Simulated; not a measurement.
# Ir2GeSe4, PBE0: a self-consistent calculation at fixed positions

Program: an electronic-structure code (development build), plane waves with its own PAW datasets. The cell is a known structure type with other elements put in, at an estimated volume. It was generated, and needn't be a real material.

## Input

Lengths are in Å, energies in eV and positions fractional. Keys for the starting density, mixing and convergence are left out.

```yaml
crystal:
  lattice:
    - [0.0, 5.502121, 0.0]
    - [5.502121, 0.0, 0.0]
    - [2.751061, 2.751061, -5.454015]
  atoms:
    - { symbol: Ir, position: [0.25, 0.75, 0.5] }
    - { symbol: Ge, position: [0.75, 0.25, 0.5] }
    - { symbol: Se, position: [0.8816, 0.3103, 0.7628] }
    - { symbol: Se, position: [0.6897, 0.6444, 0.2372] }
    - { symbol: Se, position: [0.3556, 0.9269, 0.7628] }
    - { symbol: Se, position: [0.0731, 0.1184, 0.2372] }
    - { symbol: Ir, position: [0.5, 0.5, 0.0] }
kpoints:
  mp_grid: { grid: [2, 2, 2], shift: [0, 0, 0] }
magnetization:
  spin_polarized: false
scf:
  occupations: { method: fermi_dirac }
hamiltonian:
  pseudopotentials: { kind: paw }
  xc: pbe0
basis:
  ecutwfc: 420
```

## Result

The hybrid ran on the mesh above. Its free energy and density were then corrected to a 4×4×4 mesh, by adding the change that a PBE run showed between the two meshes.

- Free energy: -50043.5418 eV per cell, -7149.0774 eV per atom (its zero depends on the PAW datasets)
- Valence electrons: 112
- k-points at the start of the run: 4
- Spin: not polarised

Electrons near each atom are the smooth valence density's integral over a sphere (radii in Å: Ir 1.40, Ge 1.40, Se 1.40). The spheres may overlap, only waves up to 11 Å⁻¹ are summed, and the values aren't ionic charges.

| Atom | Electrons |
|---|---|
| Ir 1 | 15.72 |
| Ge 2 | 13.41 |
| Se 3 | 15.06 |
| Se 4 | 15.06 |
| Se 5 | 15.06 |
| Se 6 | 15.06 |
| Ir 7 | 15.71 |

Long-wave Fourier components of the smooth valence density, as its integral over the cell times exp(-iG·r), in electrons:

| h k l | d, Å | Re | Im |
|---|---|---|---|
| 0 0 1 | 5.454 | -7.64 | 0.00 |
| 0 1 0 | 4.913 | -4.95 | -3.13 |
| 0 1 1 | 4.913 | -4.95 | 3.13 |
| 1 0 0 | 4.913 | -4.95 | 3.13 |
| 1 0 1 | 4.913 | -4.95 | -3.13 |
| 1 1 1 | 3.891 | -9.31 | 0.00 |
| 1 -1 0 | 3.891 | -9.31 | 0.00 |
| 1 1 0 | 3.167 | 30.9 | -41.5 |
| 1 1 2 | 3.167 | 30.9 | 41.5 |
| 1 -1 1 | 3.167 | 30.9 | -41.5 |
| 1 -1 -1 | 3.167 | 30.9 | 41.5 |
| 0 1 -1 | 3.034 | -15.9 | -5.10 |
| 0 1 2 | 3.034 | -15.9 | 5.10 |
| 1 0 2 | 3.034 | -15.9 | -5.10 |

This state isn't known to be the ground state.
